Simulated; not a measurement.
# Al2C2MgYbIn5Co, PBE: a self-consistent calculation at fixed positions

Program: an electronic-structure code (development build), plane waves with its own PAW datasets. The cell is a stack of two films. It was generated, and needn't be a real material.

## Input

Lengths are in Å, energies in eV and positions fractional. Keys for the starting density, mixing and convergence are left out.

```yaml
crystal:
  lattice:
    - [7.551205, -0.050912, 0.098871]
    - [-0.025764, 3.97318, 0.037363]
    - [0.098474, 0.073538, 7.71023]
  atoms:
    - { symbol: Al, position: [0.696937, 0.898795, 0.091591] }
    - { symbol: Al, position: [0.966372, 0.878386, 0.134564] }
    - { symbol: C, position: [0.089986, 0.426571, 0.157899] }
    - { symbol: C, position: [0.558185, 0.380289, 0.082861] }
    - { symbol: Mg, position: [0.322643, 0.926124, 0.098441] }
    - { symbol: Yb, position: [0.022504, 0.469525, 0.767142] }
    - { symbol: In, position: [0.040004, 0.976743, 0.445609] }
    - { symbol: In, position: [0.349228, 0.018343, 0.752432] }
    - { symbol: In, position: [0.330269, 0.55233, 0.450165] }
    - { symbol: In, position: [0.708485, 0.975895, 0.761738] }
    - { symbol: In, position: [0.734239, 0.502115, 0.458655] }
    - { symbol: Co, position: [0.519765, 0.529801, 0.755578] }
kpoints:
  mp_grid: { grid: [3, 5, 3], shift: [0.5, 0.5, 0.5] }
magnetization:
  spin_polarized: false
scf:
  occupations: { method: gaussian, width: 0.021 }
  lower_state_search: "off"
hamiltonian:
  pseudopotentials: { kind: paw }
  xc: pbe
basis:
  ecutwfc: 420
```

## Result

- Free energy: -50401.3567 eV per cell, -4200.1131 eV per atom (its zero depends on the PAW datasets)
- Energy extrapolated to zero smearing: -50401.3548 eV per cell
- Valence electrons: 130
- k-points at the start of the run: 23
- Spin: not polarised

Electrons near each atom are the smooth valence density's integral over a sphere (radii in Å: Al 1.40, C 1.06, Mg 1.40, Yb 1.40, In 1.40, Co 1.39). The spheres may overlap, only waves up to 11 Å⁻¹ are summed, and the values aren't ionic charges.

| Atom | Electrons |
|---|---|
| Al 1 | 2.38 |
| Al 2 | 2.57 |
| C 3 | 3.40 |
| C 4 | 3.33 |
| Mg 5 | 8.89 |
| Yb 6 | 22.07 |
| In 7 | 11.61 |
| In 8 | 11.83 |
| In 9 | 11.48 |
| In 10 | 11.87 |
| In 11 | 11.44 |
| Co 12 | 17.02 |

Long-wave Fourier components of the smooth valence density, as its integral over the cell times exp(-iG·r), in electrons:

| h k l | d, Å | Re | Im |
|---|---|---|---|
| 0 0 1 | 7.707 | -13.2 | 37.9 |
| 1 0 0 | 7.549 | -2.21 | -7.10 |
| 1 0 1 | 5.465 | -11.9 | -8.13 |
| 1 0 -1 | 5.324 | -0.22 | 1.93 |
| 0 1 0 | 3.972 | -19.1 | 5.51 |
| 0 0 2 | 3.854 | -25.0 | 7.32 |
| 2 0 0 | 3.774 | 13.6 | -1.53 |
| 0 1 1 | 3.559 | 12.5 | -16.5 |
| 1 -1 0 | 3.535 | -3.18 | 0.05 |
| 0 1 -1 | 3.504 | 7.25 | 10.8 |
| 1 1 0 | 3.496 | 1.17 | -12.1 |
| 1 0 2 | 3.469 | -2.81 | 5.66 |
| 2 0 1 | 3.425 | 10.8 | 21.1 |
| 1 0 -2 | 3.397 | 7.14 | -8.92 |

This state isn't known to be the ground state.
